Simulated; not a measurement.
# TbSi2Mn2, a composed functional: a self-consistent calculation at fixed positions

Program: an electronic-structure code (development build), plane waves with its own PAW datasets. The cell is a known structure type with other elements put in, at an estimated volume. It was generated, and needn't be a real material.

## Input

Lengths are in Å, energies in eV and positions fractional. Keys for the starting density, mixing and convergence are left out.

```yaml
crystal:
  lattice:
    - [0.0, 3.947551, 0.0]
    - [3.947551, 0.0, 0.0]
    - [1.973776, 1.973776, -5.263402]
  atoms:
    - { symbol: Tb, position: [0.0, 0.0, 0.0] }
    - { symbol: Si, position: [0.372, 0.372, 0.256] }
    - { symbol: Si, position: [0.628, 0.628, 0.744] }
    - { symbol: Mn, position: [0.75, 0.25, 0.5] }
    - { symbol: Mn, position: [0.25, 0.75, 0.5] }
kpoints:
  mp_grid: { grid: [5, 5, 4], shift: [0.0, 0.0, 0.5] }
magnetization:
  spin_polarized: false
scf:
  occupations: { method: fermi_dirac, width: 0.062 }
  lower_state_search: "off"
hamiltonian:
  pseudopotentials: { kind: paw }
  xc:
    exchange: { pbe: { weight: 1.0, kappa: 1.26, mu: 0.112 } }
    correlation: pbesol
basis:
  ecutwfc: 420
```

## Result

- Free energy: -18792.7687 eV per cell, -3758.5537 eV per atom (its zero depends on the PAW datasets)
- Energy extrapolated to zero smearing: -18792.5091 eV per cell
- Valence electrons: 57
- k-points at the start of the run: 30
- Spin: not polarised

Electrons near each atom are the smooth valence density's integral over a sphere (radii in Å: Tb 1.40, Si 1.40, Mn 1.40). The spheres may overlap, only waves up to 11 Å⁻¹ are summed, and the values aren't ionic charges.

| Atom | Electrons |
|---|---|
| Tb 1 | 16.85 |
| Si 2 | 3.71 |
| Si 3 | 3.71 |
| Mn 4 | 14.83 |
| Mn 5 | 14.83 |

Long-wave Fourier components of the smooth valence density, as its integral over the cell times exp(-iG·r), in electrons:

| h k l | d, Å | Re | Im |
|---|---|---|---|
| 0 0 1 | 5.263 | -10.9 | 0.00 |
| 0 1 0 | 3.696 | 11.0 | 0.00 |
| 0 1 1 | 3.696 | 11.0 | 0.00 |
| 1 0 0 | 3.696 | 11.0 | 0.00 |
| 1 0 1 | 3.696 | 11.0 | 0.00 |
| 1 1 1 | 2.791 | -7.17 | 0.00 |
| 1 -1 0 | 2.791 | -7.17 | 0.00 |
| 0 0 2 | 2.632 | 27.9 | 0.00 |
| 0 1 2 | 2.623 | 11.4 | 0.00 |
| 0 1 -1 | 2.623 | 11.4 | 0.00 |
| 1 0 2 | 2.623 | 11.4 | 0.00 |
| 1 0 -1 | 2.623 | 11.4 | 0.00 |
| 1 1 0 | 2.466 | 27.7 | 0.00 |
| 1 1 2 | 2.466 | 27.7 | 0.00 |

This state isn't known to be the ground state.
